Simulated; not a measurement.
# N2F6H5Ga2, a composed functional: a self-consistent calculation at fixed positions

Program: an electronic-structure code (development build), plane waves with its own PAW datasets. The cell is a crystal's, with a point defect. It was generated, and needn't be a real material.

## Input

Lengths are in Å, energies in eV and positions fractional. Keys for the starting density, mixing and convergence are left out.

```yaml
crystal:
  lattice:
    - [-5.35569, 0.034511, 0.008103]
    - [0.034511, -5.482337, -0.057344]
    - [-0.024595, 2.793111, 4.892357]
  atoms:
    - { symbol: "N", position: [0.763101, 0.310984, 0.165618] }
    - { symbol: "N", position: [0.228815, 0.851333, 0.197165] }
    - { symbol: F, position: [0.724308, 0.949288, 0.417575] }
    - { symbol: F, position: [0.295279, 0.447386, 0.383807] }
    - { symbol: F, position: [0.499718, 0.414073, 0.829683] }
    - { symbol: F, position: [0.501378, 0.93812, 0.819441] }
    - { symbol: H, position: [0.722247, 0.557966, 0.300482] }
    - { symbol: H, position: [0.294559, 0.022792, 0.282931] }
    - { symbol: H, position: [0.717198, 0.239357, 0.262609] }
    - { symbol: Ga, position: [0.73433, 0.126339, 0.785807] }
    - { symbol: Ga, position: [0.261442, 0.68694, 0.832483] }
    - { symbol: H, position: [0.928702, 0.345797, 0.198319] }
    - { symbol: H, position: [0.063236, 0.882483, 0.199832] }
    - { symbol: F, position: [0.996228, 0.373346, 0.773938] }
    - { symbol: F, position: [0.981223, 0.907267, 0.782109] }
kpoints:
  mp_grid: { grid: [4, 4, 4], shift: [0.5, 0.0, 0.0] }
magnetization:
  spin_polarized: false
scf:
  occupations: { method: fermi_dirac }
  lower_state_search: "off"
hamiltonian:
  pseudopotentials: { kind: paw }
  xc: { exchange: r2scan, correlation: pbesol }
total_charge: 1
basis:
  ecutwfc: 500
```

## Result

- Free energy: -13312.0180 eV per cell, -887.4679 eV per atom (its zero depends on the PAW datasets)
- Energy extrapolated to zero smearing: -13311.8841 eV per cell
- Valence electrons: 82
- k-points at the start of the run: 32
- Spin: not polarised

Electrons near each atom are the smooth valence density's integral over a sphere (radii in Å: N 1.02, F 0.96, H 0.66, Ga 1.40). The spheres may overlap, only waves up to 11 Å⁻¹ are summed, and the values aren't ionic charges.

| Atom | Electrons |
|---|---|
| N 1 | 5.71 |
| N 2 | 5.40 |
| F 3 | 6.72 |
| F 4 | 6.54 |
| F 5 | 6.73 |
| F 6 | 6.88 |
| H 7 | 0.66 |
| H 8 | 1.25 |
| H 9 | 1.33 |
| Ga 10 | 14.26 |
| Ga 11 | 12.56 |
| H 12 | 1.21 |
| H 13 | 1.20 |
| F 14 | 6.70 |
| F 15 | 6.78 |

Long-wave Fourier components of the smooth valence density, as its integral over the cell times exp(-iG·r), in electrons:

| h k l | d, Å | Re | Im |
|---|---|---|---|
| 1 0 0 | 5.355 | -2.97 | 2.09 |
| 0 0 1 | 4.863 | 9.12 | 25.0 |
| 0 1 -1 | 4.819 | -0.21 | -3.43 |
| 0 1 0 | 4.732 | 5.77 | -1.14 |
| 1 0 1 | 3.605 | -3.43 | -3.01 |
| 1 -1 1 | 3.605 | -21.0 | -17.3 |
| 1 0 -1 | 3.595 | 1.30 | -2.41 |
| 1 -1 0 | 3.563 | -18.2 | 16.5 |
| 1 1 -1 | 3.560 | 20.0 | -14.9 |
| 1 1 0 | 3.530 | 19.8 | 16.8 |
| 0 1 -2 | 2.817 | 0.15 | 3.77 |
| 0 1 1 | 2.765 | -1.19 | 5.35 |
| 0 2 -1 | 2.740 | -13.6 | -1.91 |
| 2 0 0 | 2.678 | -12.1 | 1.71 |

This state isn't known to be the ground state.
